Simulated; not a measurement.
# Zn2AuCu, PBE: a self-consistent calculation at fixed positions

Program: an electronic-structure code (development build), plane waves with its own PAW datasets. The cell is strained, with displaced atoms. It was generated, and needn't be a real material.

## Input

Lengths are in Å, energies in eV and positions fractional. Keys for the starting density, mixing and convergence are left out.

```yaml
crystal:
  lattice:
    - [0.011879, 3.209594, 3.232269]
    - [3.151533, 0.026572, 3.217575]
    - [3.128269, 3.171637, 0.049835]
  atoms:
    - { symbol: Zn, position: [0.348599, 0.212029, 0.260555] }
    - { symbol: Zn, position: [0.794784, 0.734373, 0.700868] }
    - { symbol: Au, position: [0.033697, 0.945563, 0.996906] }
    - { symbol: Cu, position: [0.462346, 0.499331, 0.512986] }
kpoints:
  mp_grid: { grid: [5, 5, 5], shift: [0.5, 0.5, 0.0] }
magnetization:
  spin_polarized: false
scf:
  occupations: { method: fermi_dirac }
  lower_state_search: "off"
hamiltonian:
  pseudopotentials: { kind: paw }
  xc: pbe
basis:
  ecutwfc: 420
```

## Result

- Free energy: -26412.7374 eV per cell, -6603.1844 eV per atom (its zero depends on the PAW datasets)
- Energy extrapolated to zero smearing: -26412.7184 eV per cell
- Valence electrons: 62
- k-points at the start of the run: 63
- Spin: not polarised

Electrons near each atom are the smooth valence density's integral over a sphere (radii in Å: Zn 1.40, Au 1.40, Cu 1.40). The spheres may overlap, only waves up to 11 Å⁻¹ are summed, and the values aren't ionic charges.

| Atom | Electrons |
|---|---|
| Zn 1 | 11.33 |
| Zn 2 | 11.26 |
| Au 3 | 17.90 |
| Cu 4 | 18.40 |

Long-wave Fourier components of the smooth valence density, as its integral over the cell times exp(-iG·r), in electrons:

| h k l | d, Å | Re | Im |
|---|---|---|---|
| 1 1 1 | 3.694 | 3.13 | -1.32 |
| 1 0 0 | 3.675 | -4.81 | -5.21 |
| 0 1 0 | 3.654 | -1.66 | 4.71 |
| 0 0 1 | 3.618 | -5.57 | 1.12 |
| 1 1 0 | 3.199 | 10.1 | 10.1 |
| 1 0 1 | 3.177 | 11.4 | 5.26 |
| 0 1 1 | 3.134 | 9.77 | -1.76 |
| 2 1 1 | 2.277 | 30.3 | -2.96 |
| 1 2 1 | 2.251 | 33.3 | 6.09 |
| 1 -1 0 | 2.235 | 30.0 | -9.34 |
| 0 1 -1 | 2.232 | 33.5 | 4.32 |
| 1 1 2 | 2.227 | 32.7 | 1.86 |
| 1 0 -1 | 2.226 | 31.4 | -5.52 |
| 2 2 1 | 1.940 | -8.06 | -0.47 |

This state isn't known to be the ground state.
